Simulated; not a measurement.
# Ti2Te4, r2SCAN: a self-consistent calculation at fixed positions

Program: an electronic-structure code (development build), plane waves with its own PAW datasets. The cell matches entry 1008063 of the Crystallography Open Database, at 1.000 times its volume per atom.

## Input

Lengths are in Å, energies in eV and positions fractional. Keys for the starting density, mixing and convergence are left out.

```yaml
crystal:
  lattice:
    - [1.8882517, 3.27054993, 0.0]
    - [5.66475511, -3.27054993, 0.0]
    - [0.0, 0.0, 6.49714565]
  atoms:
    - { symbol: Ti, position: [0.0, 0.0, 0.0], spin: 1.0 }
    - { symbol: Ti, position: [0.5, 0.5, 0.0], spin: -1.0 }
    - { symbol: Te, position: [0.0, 0.6667, 0.2628], spin: 0.0 }
    - { symbol: Te, position: [0.5, 0.1667, 0.2628], spin: 0.0 }
    - { symbol: Te, position: [0.0, 0.3333, 0.7372], spin: 0.0 }
    - { symbol: Te, position: [0.5, 0.8333, 0.7372], spin: 0.0 }
kpoints:
  mp_grid: { grid: [5, 3, 3], shift: [0.0, 0.0, 0.0] }
magnetization:
  spin_polarized: true
scf:
  occupations: { method: fermi_dirac }
hamiltonian:
  pseudopotentials: { kind: paw }
  xc: r2scan
basis:
  ecutwfc: 500
```

## Result

- Free energy: -32993.0225 eV per cell, -5498.8371 eV per atom (its zero depends on the PAW datasets)
- Energy extrapolated to zero smearing: -32992.9818 eV per cell
- Valence electrons: 88
- k-points at the start of the run: 15
- Spin: collinear, with every site's spin moment under 0.01 μB

Electrons near each atom are the smooth valence density's integral over a sphere (radii in Å: Ti 1.40, Te 1.40). The spheres may overlap, only waves up to 11 Å⁻¹ are summed, and the values aren't ionic charges.

| Atom | Electrons |
|---|---|
| Ti 1 | 10.80 |
| Ti 2 | 10.80 |
| Te 3 | 14.18 |
| Te 4 | 14.18 |
| Te 5 | 14.18 |
| Te 6 | 14.18 |

Long-wave Fourier components of the smooth valence density, as its integral over the cell times exp(-iG·r), in electrons:

| h k l | d, Å | Re | Im |
|---|---|---|---|
| 0 0 1 | 6.497 | 16.5 | 0.00 |
| 1 -1 0 | 3.271 | -4.75 | 0.00 |
| 1 1 0 | 3.271 | -4.75 | 0.00 |
| 0 2 0 | 3.271 | -4.77 | 0.00 |
| 0 0 2 | 3.249 | -24.4 | 0.00 |
| 1 1 1 | 2.921 | 47.2 | 0.00 |
| 1 1 -1 | 2.921 | -16.1 | 0.00 |
| 1 -1 1 | 2.921 | -16.1 | 0.00 |
| 1 -1 -1 | 2.921 | 47.2 | 0.00 |
| 0 2 1 | 2.921 | -16.1 | 0.00 |
| 0 2 -1 | 2.921 | 47.2 | 0.00 |
| 1 1 2 | 2.305 | 21.5 | 0.00 |
| 1 1 -2 | 2.305 | 29.3 | 0.00 |
| 1 -1 2 | 2.305 | 29.3 | 0.00 |

This state isn't known to be the ground state.
